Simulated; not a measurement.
# YBi, a composed functional: a self-consistent calculation at fixed positions

Program: an electronic-structure code (development build), plane waves with its own PAW datasets. The cell is a known structure type with other elements put in, then strained and with its atoms displaced. It was generated, and needn't be a real material.

## Input

Lengths are in Å, energies in eV and positions fractional. Keys for the starting density, mixing and convergence are left out.

```yaml
crystal:
  lattice:
    - [0.055565, 3.11809, 3.171736]
    - [3.211968, -0.034506, 3.261807]
    - [3.055771, 3.051964, 0.121691]
  atoms:
    - { symbol: "Y", position: [0.99552, 0.03978, 0.937679] }
    - { symbol: Bi, position: [0.489491, 0.586022, 0.423724] }
kpoints:
  mp_grid: { grid: [3, 3, 3], shift: [0, 0, 0] }
magnetization:
  spin_polarized: false
scf:
  occupations: { method: fermi_dirac }
hamiltonian:
  pseudopotentials: { kind: paw }
  xc:
    exchange: pbe
    correlation: pbe
    exx: { coeff: 0.447, omega: 0.136 }
basis:
  ecutwfc: 420
```

## Result

The hybrid ran on the mesh above. Its free energy and density were then corrected to a 5×5×5 mesh, by adding the change that a PBE run showed between the two meshes.

- Free energy: -16258.8069 eV per cell, -8129.4035 eV per atom (its zero depends on the PAW datasets)
- Valence electrons: 26
- k-points at the start of the run: 14
- Spin: not polarised

Electrons near each atom are the smooth valence density's integral over a sphere (radii in Å: Y 1.40, Bi 1.40). The spheres may overlap, only waves up to 11 Å⁻¹ are summed, and the values aren't ionic charges.

| Atom | Electrons |
|---|---|
| Y 1 | 8.73 |
| Bi 2 | 13.18 |

Long-wave Fourier components of the smooth valence density, as the integral over the cell of the density times exp(-iG·r), in electrons:

| h k l | d, Å | Re | Im |
|---|---|---|---|
| 0 1 0 | 3.711 | -2.21 | 3.48 |
| 1 1 1 | 3.655 | -3.46 | 1.03 |
| 1 0 0 | 3.572 | -3.28 | -0.46 |
| 0 0 1 | 3.471 | -2.64 | -1.98 |
| 1 1 0 | 3.150 | 12.8 | -5.05 |
| 1 0 1 | 3.101 | 11.9 | 6.44 |
| 0 1 1 | 3.099 | 13.5 | 0.23 |
| 1 2 1 | 2.288 | 8.26 | -3.05 |
| 1 -1 0 | 2.229 | 7.60 | 3.91 |
| 2 1 1 | 2.223 | 8.53 | 1.05 |
| 0 1 -1 | 2.197 | 5.38 | -6.36 |
| 1 1 2 | 2.157 | 7.14 | 4.04 |
| 1 0 -1 | 2.138 | 7.49 | -3.11 |
| 2 2 1 | 1.931 | -0.85 | 1.64 |

This state isn't known to be the ground state.
